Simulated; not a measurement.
# CrSi15C16, PBEsol: a self-consistent calculation at fixed positions

Program: an electronic-structure code (development build), plane waves with its own PAW datasets. The cell is a crystal's, with a point defect. It was generated, and needn't be a real material.

## Input

Lengths are in Å, energies in eV and positions fractional. Keys for the starting density, mixing and convergence are left out.

```yaml
crystal:
  lattice:
    - [6.19956019, 0.0, 0.0]
    - [-3.09978009, 5.36897661, 0.0]
    - [0.0, 0.0, 10.0122897]
  atoms:
    - { symbol: Cr, position: [0.166666667, 0.833333333, 0.0], spin: 3.0 }
    - { symbol: Si, position: [0.166666667, 0.833333333, 0.5] }
    - { symbol: Si, position: [0.166666667, 0.333333333, 0.0] }
    - { symbol: Si, position: [0.166666667, 0.333333333, 0.5] }
    - { symbol: Si, position: [0.666666667, 0.833333333, 0.0] }
    - { symbol: Si, position: [0.666666667, 0.833333333, 0.5] }
    - { symbol: Si, position: [0.666666667, 0.333333333, 0.0] }
    - { symbol: Si, position: [0.666666667, 0.333333333, 0.5] }
    - { symbol: Si, position: [0.333333333, 0.666666667, 0.25] }
    - { symbol: Si, position: [0.333333333, 0.666666667, 0.75] }
    - { symbol: Si, position: [0.333333333, 0.166666667, 0.25] }
    - { symbol: Si, position: [0.333333333, 0.166666667, 0.75] }
    - { symbol: Si, position: [0.833333333, 0.666666667, 0.25] }
    - { symbol: Si, position: [0.833333333, 0.666666667, 0.75] }
    - { symbol: Si, position: [0.833333333, 0.166666667, 0.25] }
    - { symbol: Si, position: [0.833333333, 0.166666667, 0.75] }
    - { symbol: C, position: [0.166666667, 0.833333333, 0.189363541] }
    - { symbol: C, position: [0.166666667, 0.833333333, 0.6895] }
    - { symbol: C, position: [0.166666667, 0.333333333, 0.1895] }
    - { symbol: C, position: [0.166666667, 0.333333333, 0.6895] }
    - { symbol: C, position: [0.666666667, 0.833333333, 0.1895] }
    - { symbol: C, position: [0.666666667, 0.833333333, 0.6895] }
    - { symbol: C, position: [0.666666667, 0.333333333, 0.1895] }
    - { symbol: C, position: [0.666666667, 0.333333333, 0.6895] }
    - { symbol: C, position: [0.333333333, 0.666666667, 0.4395] }
    - { symbol: C, position: [0.333212812, 0.666787188, 0.939543749] }
    - { symbol: C, position: [0.333333333, 0.166666667, 0.4395] }
    - { symbol: C, position: [0.333212812, 0.166425624, 0.939543749] }
    - { symbol: C, position: [0.833333333, 0.666666667, 0.4395] }
    - { symbol: C, position: [0.833574376, 0.666787188, 0.939543749] }
    - { symbol: C, position: [0.833333333, 0.166666667, 0.4395] }
    - { symbol: C, position: [0.833333333, 0.166666667, 0.9395] }
kpoints:
  mp_grid: { grid: [4, 4, 2], shift: [0.0, 0.0, 0.5] }
magnetization:
  spin_polarized: true
scf:
  occupations: { method: gaussian, width: 0.0455 }
hamiltonian:
  pseudopotentials: { kind: paw }
  xc: pbesol
basis:
  ecutwfc: 420
total_charge: -1
```

## Result

- Free energy: -16612.2072 eV per cell, -519.1315 eV per atom (its zero depends on the PAW datasets)
- Energy extrapolated to zero smearing: -16612.2035 eV per cell
- Valence electrons: 139
- k-points at the start of the run: 5
- Spin: collinear
- Total spin moment of the cell: about 2.7 μB

Electrons near each atom are the smooth valence density's integral over a sphere (radii in Å: Cr 1.40, Si 1.40, C 1.06). The spheres may overlap, only waves up to 11 Å⁻¹ are summed, and the values aren't ionic charges. The spin moments are the program's own, from other spheres that don't overlap.

| Atom | Electrons | Spin moment, μB |
|---|---|---|
| Cr 1 | 14.59 | 1.72 |
| Si 2 | 4.52 | 0.00 |
| Si 3 | 4.52 | 0.02 |
| Si 4 | 4.52 | 0.00 |
| Si 5 | 4.52 | 0.02 |
| Si 6 | 4.52 | 0.00 |
| Si 7 | 4.52 | 0.02 |
| Si 8 | 4.52 | 0.00 |
| Si 9 | 4.52 | 0.01 |
| Si 10 | 4.51 | 0.01 |
| Si 11 | 4.52 | 0.01 |
| Si 12 | 4.51 | 0.01 |
| Si 13 | 4.52 | 0.01 |
| Si 14 | 4.51 | 0.01 |
| Si 15 | 4.52 | 0.00 |
| Si 16 | 4.52 | 0.00 |
| C 17 | 4.23 | -0.02 |
| C 18 | 4.24 | 0.00 |
| C 19 | 4.24 | 0.00 |
| C 20 | 4.24 | 0.00 |
| C 21 | 4.24 | 0.00 |
| C 22 | 4.24 | 0.00 |
| C 23 | 4.24 | 0.00 |
| C 24 | 4.24 | 0.00 |
| C 25 | 4.24 | 0.00 |
| C 26 | 4.23 | -0.02 |
| C 27 | 4.24 | 0.00 |
| C 28 | 4.23 | -0.02 |
| C 29 | 4.24 | 0.00 |
| C 30 | 4.23 | -0.02 |
| C 31 | 4.24 | 0.00 |
| C 32 | 4.24 | 0.01 |

Long-wave Fourier components of the smooth valence density, as its integral over the cell times exp(-iG·r), in electrons:

| h k l | d, Å | Re | Im |
|---|---|---|---|
| 0 0 1 | 10.012 | 9.97 | -0.01 |
| 0 1 0 | 5.369 | 4.75 | 8.28 |
| 1 0 0 | 5.369 | 4.75 | -8.28 |
| 1 -1 0 | 5.369 | -4.75 | -8.28 |
| 0 0 2 | 5.006 | 9.52 | 0.03 |
| 1 0 1 | 4.732 | 4.65 | -8.15 |
| 1 0 -1 | 4.732 | 4.69 | -8.10 |
| 1 -1 1 | 4.732 | -4.69 | -8.10 |
| 1 -1 -1 | 4.732 | -4.65 | -8.15 |
| 0 1 1 | 4.732 | 4.69 | 8.10 |
| 0 1 -1 | 4.732 | 4.65 | 8.15 |
| 0 1 2 | 3.661 | 4.46 | 7.69 |
| 0 1 -2 | 3.661 | 4.43 | 7.76 |
| 1 0 2 | 3.661 | 4.43 | -7.76 |

This state isn't known to be the ground state.
